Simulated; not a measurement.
# PCuFe, PBE0: a self-consistent calculation at fixed positions

Program: an electronic-structure code (development build), plane waves with its own PAW datasets. The cell is a known structure type with other elements put in, then strained and with its atoms displaced. It was generated, and needn't be a real material.

## Input

Lengths are in Å, energies in eV and positions fractional. Keys for the starting density, mixing and convergence are left out.

```yaml
crystal:
  lattice:
    - [1.762293, 2.97931, 0.038736]
    - [-1.742363, 2.967804, -0.035166]
    - [0.119831, 0.003342, 5.74692]
  atoms:
    - { symbol: P, position: [0.299643, 0.378918, 0.225636] }
    - { symbol: Cu, position: [0.276147, 0.356061, 0.584109] }
    - { symbol: Fe, position: [0.02851, 0.083105, 0.019439] }
kpoints:
  mp_grid: { grid: [4, 4, 2], shift: [0, 0, 0] }
magnetization:
  spin_polarized: false
scf:
  occupations: { method: fermi_dirac, width: 0.0545 }
hamiltonian:
  pseudopotentials: { kind: paw }
  xc: pbe0
basis:
  ecutwfc: 420
```

## Result

The hybrid ran on the mesh above. Its free energy and density were then corrected to a 6×6×3 mesh, by adding the change that a PBE run showed between the two meshes.

- Free energy: -11855.7736 eV per cell, -3951.9245 eV per atom (its zero depends on the PAW datasets)
- Valence electrons: 40
- k-points at the start of the run: 20
- Spin: not polarised

Electrons near each atom are the smooth valence density's integral over a sphere (radii in Å: P 1.39, Cu 1.40, Fe 1.40). The spheres may overlap, only waves up to 11 Å⁻¹ are summed, and the values aren't ionic charges.

| Atom | Electrons |
|---|---|
| P 1 | 4.92 |
| Cu 2 | 18.37 |
| Fe 3 | 15.61 |

Long-wave Fourier components of the smooth valence density, as its integral over the cell times exp(-iG·r), in electrons:

| h k l | d, Å | Re | Im |
|---|---|---|---|
| 0 0 1 | 5.743 | -0.23 | 3.21 |
| 1 0 0 | 3.027 | 8.39 | -18.2 |
| 0 1 0 | 3.009 | -0.42 | -18.5 |
| 1 1 0 | 2.974 | -1.87 | 4.89 |
| 0 0 2 | 2.872 | 16.4 | -15.8 |
| 1 0 1 | 2.719 | 17.8 | 7.69 |
| 0 1 -1 | 2.705 | 12.7 | 8.53 |
| 1 1 1 | 2.642 | 11.0 | -20.5 |
| 1 1 -1 | 2.639 | 20.7 | -10.3 |
| 1 0 -1 | 2.638 | 6.80 | 11.7 |
| 0 1 1 | 2.627 | 20.1 | -0.67 |
| 1 0 2 | 2.122 | -3.18 | -7.41 |
| 0 1 -2 | 2.115 | 13.4 | -13.2 |
| 1 1 2 | 2.067 | 8.89 | 4.05 |

This state isn't known to be the ground state.
